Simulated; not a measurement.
# Tl4Se4, r2SCAN: a self-consistent calculation at fixed positions

Program: an electronic-structure code (development build), plane waves with its own PAW datasets. The cell is strained, with displaced atoms. It was generated, and needn't be a real material.

## Input

Lengths are in Å, energies in eV and positions fractional. Keys for the starting density, mixing and convergence are left out.

```yaml
crystal:
  lattice:
    - [-4.113121, 4.132303, 3.643221]
    - [4.154492, -4.09883, 3.652269]
    - [4.056169, 4.041878, -3.60487]
  atoms:
    - { symbol: Tl, position: [0.220959, 0.217524, 0.955647] }
    - { symbol: Tl, position: [0.738845, 0.773009, 0.013752] }
    - { symbol: Tl, position: [0.764981, 0.249034, 0.507875] }
    - { symbol: Tl, position: [0.22037, 0.73416, 0.491003] }
    - { symbol: Se, position: [0.667687, 0.174741, 0.843157] }
    - { symbol: Se, position: [0.166175, 0.296438, 0.50439] }
    - { symbol: Se, position: [0.341008, 0.795459, 0.155023] }
    - { symbol: Se, position: [0.810499, 0.694251, 0.541769] }
kpoints:
  mp_grid: { grid: [4, 4, 3], shift: [0.0, 0.0, 0.0] }
magnetization:
  spin_polarized: false
scf:
  occupations: { method: cold, width: 0.0171 }
  lower_state_search: "off"
hamiltonian:
  pseudopotentials: { kind: paw }
  xc: r2scan
basis:
  ecutwfc: 500
```

## Result

- Free energy: -67749.3332 eV per cell, -8468.6666 eV per atom (its zero depends on the PAW datasets)
- Energy extrapolated to zero smearing: -67749.3332 eV per cell
- Valence electrons: 116
- k-points at the start of the run: 26
- Spin: not polarised

Electrons near each atom are the smooth valence density's integral over a sphere (radii in Å: Tl 1.40, Se 1.40). The spheres may overlap, only waves up to 11 Å⁻¹ are summed, and the values aren't ionic charges.

| Atom | Electrons |
|---|---|
| Tl 1 | 11.15 |
| Tl 2 | 11.14 |
| Tl 3 | 11.24 |
| Tl 4 | 11.16 |
| Se 5 | 14.92 |
| Se 6 | 14.90 |
| Se 7 | 14.90 |
| Se 8 | 14.85 |

Long-wave Fourier components of the smooth valence density, as the integral over the cell of the density times exp(-iG·r), in electrons:

| h k l | d, Å | Re | Im |
|---|---|---|---|
| 1 -1 0 | 5.833 | -7.69 | 6.46 |
| 0 0 1 | 5.752 | -12.5 | 6.09 |
| 0 1 0 | 5.485 | 4.13 | 0.78 |
| 1 0 0 | 5.468 | 1.77 | 1.59 |
| 1 0 -1 | 5.422 | -1.58 | -2.61 |
| 0 1 -1 | 5.417 | -4.38 | 0.67 |
| 1 -1 -1 | 4.105 | -2.42 | -1.76 |
| 1 -1 1 | 4.087 | 8.75 | 6.10 |
| 1 1 -1 | 3.647 | 15.5 | 4.93 |
| 1 -2 0 | 3.300 | -21.8 | 1.07 |
| 2 -1 0 | 3.289 | 32.0 | -0.04 |
| 2 -1 -1 | 3.284 | -27.0 | -4.81 |
| 0 1 1 | 3.282 | 33.8 | 2.44 |
| 1 -2 1 | 3.281 | 40.1 | -5.95 |

This state isn't known to be the ground state.
